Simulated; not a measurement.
# Ir2Ba, PBE0: a self-consistent calculation at fixed positions

Program: an electronic-structure code (development build), plane waves with its own PAW datasets. The cell is a known structure type with other elements put in, at an estimated volume. It was generated, and needn't be a real material.

## Input

Lengths are in Å, energies in eV and positions fractional. Keys for the starting density, mixing and convergence are left out.

```yaml
crystal:
  lattice:
    - [2.00497, 3.472705, 0.0]
    - [-2.00497, 3.472705, 0.0]
    - [0.0, 0.0, 5.281191]
  atoms:
    - { symbol: Ir, position: [0.3333, 0.3334, 0.432] }
    - { symbol: Ir, position: [0.6667, 0.6666, 0.568] }
    - { symbol: Ba, position: [0.0, 0.0, 0.0] }
kpoints:
  mp_grid: { grid: [4, 4, 2], shift: [0, 0, 0] }
magnetization:
  spin_polarized: false
scf:
  occupations: { method: fermi_dirac }
hamiltonian:
  pseudopotentials: { kind: paw }
  xc: pbe0
basis:
  ecutwfc: 420
```

## Result

The hybrid ran on the mesh above. Its free energy and density were then corrected to a 5×5×4 mesh, by adding the change that a PBE run showed between the two meshes.

- Free energy: -29820.8512 eV per cell, -9940.2837 eV per atom (its zero depends on the PAW datasets)
- Valence electrons: 44
- k-points at the start of the run: 14
- Spin: not polarised

Electrons near each atom are the smooth valence density's integral over a sphere (radii in Å: Ir 1.40, Ba 1.40). The spheres may overlap, only waves up to 11 Å⁻¹ are summed, and the values aren't ionic charges.

| Atom | Electrons |
|---|---|
| Ir 1 | 16.19 |
| Ir 2 | 16.19 |
| Ba 3 | 7.42 |

Long-wave Fourier components of the smooth valence density, as its integral over the cell times exp(-iG·r), in electrons:

| h k l | d, Å | Re | Im |
|---|---|---|---|
| 0 0 1 | 5.281 | -19.1 | 0.00 |
| 0 1 0 | 3.473 | -6.99 | 0.00 |
| 1 1 0 | 3.473 | -6.98 | 0.00 |
| 1 0 0 | 3.473 | -6.98 | 0.00 |
| 0 1 1 | 2.902 | 5.01 | 0.00 |
| 0 1 -1 | 2.902 | 18.8 | 0.00 |
| 1 0 1 | 2.902 | 5.00 | 0.00 |
| 1 0 -1 | 2.902 | 18.8 | 0.00 |
| 1 1 1 | 2.902 | 18.8 | 0.00 |
| 1 1 -1 | 2.902 | 5.00 | 0.00 |
| 0 0 2 | 2.641 | 13.7 | 0.00 |
| 0 1 2 | 2.102 | 5.11 | 0.00 |
| 0 1 -2 | 2.102 | -10.6 | 0.00 |
| 1 0 2 | 2.102 | 5.12 | 0.00 |

This state isn't known to be the ground state.
